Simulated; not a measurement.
# La2B4C4, a composed functional: a self-consistent calculation at fixed positions

Program: an electronic-structure code (development build), plane waves with its own PAW datasets. The cell is disordered. It was generated, and needn't be a real material.

## Input

Lengths are in Å, energies in eV and positions fractional. Keys for the starting density, mixing and convergence are left out.

```yaml
crystal:
  lattice:
    - [4.796734, 0.003403, -0.097704]
    - [-0.700574, 4.24783, -1.142352]
    - [-0.572224, 0.363975, 5.696062]
  atoms:
    - { symbol: La, position: [0.212575, 0.376759, 0.270998] }
    - { symbol: La, position: [0.599963, 0.024042, 0.62638] }
    - { symbol: B, position: [0.209006, 0.611666, 0.723131] }
    - { symbol: B, position: [0.849538, 0.547391, 0.547563] }
    - { symbol: B, position: [0.240433, 0.826992, 0.036049] }
    - { symbol: B, position: [0.484871, 0.490532, 0.92112] }
    - { symbol: C, position: [0.017557, 0.873231, 0.415711] }
    - { symbol: C, position: [0.691711, 0.259733, 0.074605] }
    - { symbol: C, position: [0.610207, 0.910233, 0.173645] }
    - { symbol: C, position: [0.869847, 0.865601, 0.984031] }
kpoints:
  mp_grid: { grid: [4, 4, 3], shift: [0.5, 0.0, 0.5] }
magnetization:
  spin_polarized: false
scf:
  occupations: { method: cold, width: 0.0638 }
  lower_state_search: "off"
hamiltonian:
  pseudopotentials: { kind: paw }
  xc: { exchange: { pbe: 0.54, slater: 0.46 }, correlation: lda }
basis:
  ecutwfc: 420
```

## Result

- Free energy: -14017.8591 eV per cell, -1401.7859 eV per atom (its zero depends on the PAW datasets)
- Energy extrapolated to zero smearing: -14017.8584 eV per cell
- Valence electrons: 50
- k-points at the start of the run: 24
- Spin: not polarised

Electrons near each atom are the smooth valence density's integral over a sphere (radii in Å: La 1.40, B 1.15, C 1.06). The spheres may overlap, only waves up to 11 Å⁻¹ are summed, and the values aren't ionic charges.

| Atom | Electrons |
|---|---|
| La 1 | 8.53 |
| La 2 | 8.53 |
| B 3 | 2.93 |
| B 4 | 2.77 |
| B 5 | 2.95 |
| B 6 | 2.79 |
| C 7 | 3.53 |
| C 8 | 3.69 |
| C 9 | 3.77 |
| C 10 | 3.60 |

Long-wave Fourier components of the smooth valence density, as its integral over the cell times exp(-iG·r), in electrons:

| h k l | d, Å | Re | Im |
|---|---|---|---|
| 0 0 1 | 5.579 | -0.01 | -4.42 |
| 1 0 0 | 4.688 | -2.33 | 1.61 |
| 0 1 0 | 4.314 | 3.69 | 1.08 |
| 1 0 -1 | 3.890 | 2.64 | 4.45 |
| 0 1 -1 | 3.801 | 2.22 | -1.96 |
| 1 -1 0 | 3.497 | -2.62 | 4.56 |
| 1 0 1 | 3.349 | -5.41 | -2.11 |
| 0 1 1 | 3.123 | -3.42 | 1.53 |
| 1 -1 1 | 3.032 | 3.80 | -3.57 |
| 1 1 0 | 2.927 | -2.49 | 9.41 |
| 1 -1 -1 | 2.899 | -0.41 | 3.87 |
| 1 1 -1 | 2.879 | 4.70 | -2.17 |
| 0 0 2 | 2.790 | 1.09 | -4.29 |
| 0 1 -2 | 2.591 | 4.21 | 6.02 |

This state isn't known to be the ground state.
